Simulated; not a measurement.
# LaGe2Au2, a composed functional: a self-consistent calculation at fixed positions

Program: an electronic-structure code (development build), plane waves with its own PAW datasets. The cell is a known structure type with other elements put in, at an estimated volume. It was generated, and needn't be a real material.

## Input

Lengths are in Å, energies in eV and positions fractional. Keys for the starting density, mixing and convergence are left out.

```yaml
crystal:
  lattice:
    - [0.0, 4.368114, 0.0]
    - [4.368114, 0.0, 0.0]
    - [2.184057, 2.184057, -5.126516]
  atoms:
    - { symbol: La, position: [0.0, 0.0, 0.0] }
    - { symbol: Ge, position: [0.39, 0.39, 0.22] }
    - { symbol: Ge, position: [0.61, 0.61, 0.78] }
    - { symbol: Au, position: [0.75, 0.25, 0.5] }
    - { symbol: Au, position: [0.25, 0.75, 0.5] }
kpoints:
  mp_grid: { grid: [3, 3, 2], shift: [0, 0, 0] }
magnetization:
  spin_polarized: false
scf:
  occupations: { method: fermi_dirac }
hamiltonian:
  pseudopotentials: { kind: paw }
  xc: { exchange: pbe, correlation: pbe, exx: { coeff: 0.103 } }
basis:
  ecutwfc: 420
```

## Result

The hybrid ran on the mesh above. Its free energy and density were then corrected to a 5×5×4 mesh, by adding the change that a PBE run showed between the two meshes.

- Free energy: -41143.6157 eV per cell, -8228.7231 eV per atom (its zero depends on the PAW datasets)
- Valence electrons: 77
- k-points at the start of the run: 8
- Spin: not polarised

Electrons near each atom are the smooth valence density's integral over a sphere (radii in Å: La 1.40, Ge 1.40, Au 1.40). The spheres may overlap, only waves up to 11 Å⁻¹ are summed, and the values aren't ionic charges.

| Atom | Electrons |
|---|---|
| La 1 | 8.22 |
| Ge 2 | 13.32 |
| Ge 3 | 13.32 |
| Au 4 | 18.01 |
| Au 5 | 18.01 |

Long-wave Fourier components of the smooth valence density, as its integral over the cell times exp(-iG·r), in electrons:

| h k l | d, Å | Re | Im |
|---|---|---|---|
| 0 0 1 | 5.127 | -19.9 | 0.00 |
| 0 1 0 | 4.019 | -11.2 | 0.00 |
| 0 1 1 | 4.019 | -11.2 | 0.00 |
| 1 0 0 | 4.019 | -11.2 | 0.00 |
| 1 0 1 | 4.019 | -11.2 | 0.00 |
| 1 1 1 | 3.089 | -0.30 | 0.00 |
| 1 -1 0 | 3.089 | -0.31 | 0.00 |
| 0 1 2 | 2.692 | 11.9 | 0.00 |
| 0 1 -1 | 2.692 | 11.9 | 0.00 |
| 1 0 2 | 2.692 | 11.9 | 0.00 |
| 1 0 -1 | 2.692 | 11.9 | 0.00 |
| 1 1 0 | 2.646 | 27.2 | 0.00 |
| 1 1 2 | 2.646 | 27.1 | 0.00 |
| 1 -1 1 | 2.646 | 27.2 | 0.00 |

This state isn't known to be the ground state.
